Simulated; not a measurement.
# Tl4S4, r2SCAN: a self-consistent calculation at fixed positions

Program: an electronic-structure code (development build), plane waves with its own PAW datasets. The cell is a known structure type with other elements put in, then strained and with its atoms displaced. It was generated, and needn't be a real material.

## Input

Lengths are in Å, energies in eV and positions fractional. Keys for the starting density, mixing and convergence are left out.

```yaml
crystal:
  lattice:
    - [2.088767, 3.719005, 0.060341]
    - [-1.90094, 3.610563, 0.0539]
    - [0.022967, 0.235201, 14.558697]
  atoms:
    - { symbol: Tl, position: [0.339622, 0.335609, 0.10222] }
    - { symbol: Tl, position: [0.680803, 0.66171, 0.594186] }
    - { symbol: Tl, position: [0.313077, 0.375023, 0.399395] }
    - { symbol: Tl, position: [0.661187, 0.669724, 0.892202] }
    - { symbol: S, position: [0.96171, 0.056646, 0.996701] }
    - { symbol: S, position: [0.00629, 0.006717, 0.507391] }
    - { symbol: S, position: [0.654004, 0.681339, 0.25472] }
    - { symbol: S, position: [0.314011, 0.333968, 0.751144] }
kpoints:
  mp_grid: { grid: [5, 5, 2], shift: [0.5, 0.0, 0.0] }
magnetization:
  spin_polarized: false
scf:
  occupations: { method: gaussian, width: 0.132 }
  lower_state_search: "off"
hamiltonian:
  pseudopotentials: { kind: paw }
  xc: r2scan
basis:
  ecutwfc: 500
```

## Result

- Free energy: -49458.0612 eV per cell, -6182.2576 eV per atom (its zero depends on the PAW datasets)
- Energy extrapolated to zero smearing: -49458.0493 eV per cell
- Valence electrons: 76
- k-points at the start of the run: 26
- Spin: not polarised

Electrons near each atom are the smooth valence density's integral over a sphere (radii in Å: Tl 1.40, S 1.32). The spheres may overlap, only waves up to 11 Å⁻¹ are summed, and the values aren't ionic charges.

| Atom | Electrons |
|---|---|
| Tl 1 | 11.17 |
| Tl 2 | 11.22 |
| Tl 3 | 11.17 |
| Tl 4 | 11.16 |
| S 5 | 5.28 |
| S 6 | 5.33 |
| S 7 | 5.02 |
| S 8 | 5.02 |

Long-wave Fourier components of the smooth valence density, as its integral over the cell times exp(-iG·r), in electrons:

| h k l | d, Å | Re | Im |
|---|---|---|---|
| 0 0 1 | 14.553 | -0.83 | 0.32 |
| 0 0 2 | 7.277 | 13.1 | 0.63 |
| 0 0 3 | 4.851 | -2.30 | 0.76 |
| 1 1 0 | 3.659 | -12.3 | 0.00 |
| 0 0 4 | 3.638 | -13.2 | -2.89 |
| 1 0 0 | 3.580 | -11.7 | 0.21 |
| 1 1 1 | 3.576 | 11.6 | -1.16 |
| 1 1 -1 | 3.523 | -11.2 | 0.83 |
| 1 0 1 | 3.491 | -12.4 | 1.24 |
| 1 0 -1 | 3.463 | 9.45 | -0.02 |
| 0 1 0 | 3.425 | -14.1 | 0.10 |
| 0 1 1 | 3.344 | -8.02 | -1.18 |
| 0 1 -1 | 3.325 | 11.0 | -3.06 |
| 1 1 2 | 3.312 | 5.72 | 0.34 |

This state isn't known to be the ground state.
